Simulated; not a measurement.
# Ca4As4Au4, r2SCAN: a self-consistent calculation at fixed positions

Program: an electronic-structure code (development build), plane waves with its own PAW datasets. The cell is a known structure type with other elements put in, at an estimated volume. It was generated, and needn't be a real material.

## Input

Lengths are in Å, energies in eV and positions fractional. Keys for the starting density, mixing and convergence are left out.

```yaml
crystal:
  lattice:
    - [7.476655, 0.0, 0.0]
    - [0.0, 4.452237, 0.0]
    - [0.0, 0.0, 8.141096]
  atoms:
    - { symbol: Ca, position: [0.0173, 0.25, 0.6967] }
    - { symbol: Ca, position: [0.4827, 0.75, 0.1967] }
    - { symbol: Ca, position: [0.5173, 0.25, 0.8033] }
    - { symbol: Ca, position: [0.9827, 0.75, 0.3033] }
    - { symbol: As, position: [0.2592, 0.25, 0.3887] }
    - { symbol: As, position: [0.2408, 0.75, 0.8887] }
    - { symbol: As, position: [0.7592, 0.25, 0.1113] }
    - { symbol: As, position: [0.7408, 0.75, 0.6113] }
    - { symbol: Au, position: [0.144, 0.25, 0.0661] }
    - { symbol: Au, position: [0.356, 0.75, 0.5661] }
    - { symbol: Au, position: [0.644, 0.25, 0.4339] }
    - { symbol: Au, position: [0.856, 0.75, 0.9339] }
kpoints:
  mp_grid: { grid: [3, 4, 3], shift: [0.0, 0.0, 0.5] }
magnetization:
  spin_polarized: false
scf:
  occupations: { method: gaussian, width: 0.0367 }
  lower_state_search: "off"
hamiltonian:
  pseudopotentials: { kind: paw }
  xc: r2scan
basis:
  ecutwfc: 500
```

## Result

- Free energy: -79409.5876 eV per cell, -6617.4656 eV per atom (its zero depends on the PAW datasets)
- Energy extrapolated to zero smearing: -79409.5876 eV per cell
- Valence electrons: 176
- k-points at the start of the run: 12
- Spin: not polarised

Electrons near each atom are the smooth valence density's integral over a sphere (radii in Å: Ca 1.40, As 1.40, Au 1.40). The spheres may overlap, only waves up to 11 Å⁻¹ are summed, and the values aren't ionic charges.

| Atom | Electrons |
|---|---|
| Ca 1 | 8.40 |
| Ca 2 | 8.40 |
| Ca 3 | 8.40 |
| Ca 4 | 8.40 |
| As 5 | 14.07 |
| As 6 | 14.07 |
| As 7 | 14.07 |
| As 8 | 14.07 |
| Au 9 | 17.83 |
| Au 10 | 17.83 |
| Au 11 | 17.83 |
| Au 12 | 17.83 |

Long-wave Fourier components of the smooth valence density, as the integral over the cell of the density times exp(-iG·r), in electrons:

| h k l | d, Å | Re | Im |
|---|---|---|---|
| 1 0 1 | 5.507 | 28.8 | 0.00 |
| 1 0 -1 | 5.507 | 28.8 | 0.00 |
| 0 0 2 | 4.071 | 25.6 | 0.00 |
| 0 1 1 | 3.906 | -27.7 | 0.00 |
| 0 1 -1 | 3.906 | 27.7 | 0.00 |
| 2 0 0 | 3.738 | -32.9 | 0.00 |
| 1 0 2 | 3.575 | 11.2 | 0.00 |
| 1 0 -2 | 3.575 | -11.2 | 0.00 |
| 1 1 1 | 3.462 | -3.37 | 0.00 |
| 1 1 -1 | 3.462 | -3.37 | 0.00 |
| 1 -1 1 | 3.462 | 3.37 | 0.00 |
| 1 -1 -1 | 3.462 | 3.37 | 0.00 |
| 2 0 1 | 3.397 | -12.1 | 0.00 |
| 2 0 -1 | 3.397 | 12.1 | 0.00 |

This state isn't known to be the ground state.
